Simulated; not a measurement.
# N2H12B2, a composed functional: a self-consistent calculation at fixed positions

Program: an electronic-structure code (development build), plane waves with its own PAW datasets. The cell is strained, with displaced atoms. It was generated, and needn't be a real material.

## Input

Lengths are in Å, energies in eV and positions fractional. Keys for the starting density, mixing and convergence are left out.

```yaml
crystal:
  lattice:
    - [5.475665, 0.072648, 0.047134]
    - [0.065807, 4.88303, 0.002545]
    - [0.043561, 0.002596, 4.939306]
  atoms:
    - { symbol: "N", position: [0.005559, 0.225046, 0.31987] }
    - { symbol: "N", position: [0.499707, 0.764592, 0.806346] }
    - { symbol: H, position: [0.99132, 0.437434, 0.338214] }
    - { symbol: H, position: [0.494526, 0.543591, 0.831034] }
    - { symbol: H, position: [0.127844, 0.164269, 0.39096] }
    - { symbol: H, position: [0.36543, 0.858144, 0.899499] }
    - { symbol: H, position: [0.856427, 0.145115, 0.400401] }
    - { symbol: H, position: [0.643588, 0.850064, 0.902034] }
    - { symbol: B, position: [0.999627, 0.184872, 0.007705] }
    - { symbol: B, position: [0.499382, 0.808433, 0.491784] }
    - { symbol: H, position: [0.011873, 0.962561, 0.948705] }
    - { symbol: H, position: [0.50698, 0.058198, 0.442488] }
    - { symbol: H, position: [0.185116, 0.272611, 0.894435] }
    - { symbol: H, position: [0.317555, 0.736176, 0.390992] }
    - { symbol: H, position: [0.816796, 0.26023, 0.906246] }
    - { symbol: H, position: [0.676827, 0.724137, 0.392706] }
kpoints:
  mp_grid: { grid: [4, 4, 4], shift: [0.0, 0.0, 0.5] }
magnetization:
  spin_polarized: false
scf:
  occupations: { method: gaussian, width: 0.0244 }
  lower_state_search: "off"
hamiltonian:
  pseudopotentials: { kind: paw }
  xc:
    exchange: { pbe: { weight: 1.0, kappa: 0.847, mu: 0.1752 } }
    correlation: { pbe: { weight: 1.0, beta: 0.0764 } }
basis:
  ecutwfc: 420
```

## Result

- Free energy: -1260.0410 eV per cell, -78.7526 eV per atom (its zero depends on the PAW datasets)
- Energy extrapolated to zero smearing: -1260.0410 eV per cell
- Valence electrons: 28
- k-points at the start of the run: 32
- Spin: not polarised

Electrons near each atom are the smooth valence density's integral over a sphere (radii in Å: N 1.02, H 0.66, B 1.15). The spheres may overlap, only waves up to 11 Å⁻¹ are summed, and the values aren't ionic charges.

| Atom | Electrons |
|---|---|
| N 1 | 5.83 |
| N 2 | 5.59 |
| H 3 | 0.90 |
| H 4 | 0.82 |
| H 5 | 1.45 |
| H 6 | 1.06 |
| H 7 | 1.00 |
| H 8 | 0.93 |
| B 9 | 3.90 |
| B 10 | 3.83 |
| H 11 | 0.86 |
| H 12 | 0.77 |
| H 13 | 0.77 |
| H 14 | 0.80 |
| H 15 | 0.81 |
| H 16 | 0.84 |

Long-wave Fourier components of the smooth valence density, as its integral over the cell times exp(-iG·r), in electrons:

| h k l | d, Å | Re | Im |
|---|---|---|---|
| 1 0 0 | 5.474 | -0.01 | -0.14 |
| 0 0 1 | 4.939 | -0.26 | -0.23 |
| 0 1 0 | 4.882 | 4.46 | -0.19 |
| 1 0 1 | 3.699 | 1.34 | -7.79 |
| 1 1 0 | 3.693 | 0.29 | -13.9 |
| 1 0 -1 | 3.635 | 1.33 | 7.62 |
| 1 -1 0 | 3.596 | 0.46 | 13.6 |
| 0 1 1 | 3.473 | -6.60 | -0.80 |
| 0 1 -1 | 3.471 | 6.69 | -0.23 |
| 1 1 1 | 2.975 | 1.67 | 0.23 |
| 1 1 -1 | 2.940 | 2.01 | 0.28 |
| 1 -1 1 | 2.922 | 1.78 | -0.46 |
| 1 -1 -1 | 2.892 | 1.63 | -0.13 |
| 2 0 0 | 2.737 | 9.10 | -0.32 |

This state isn't known to be the ground state.
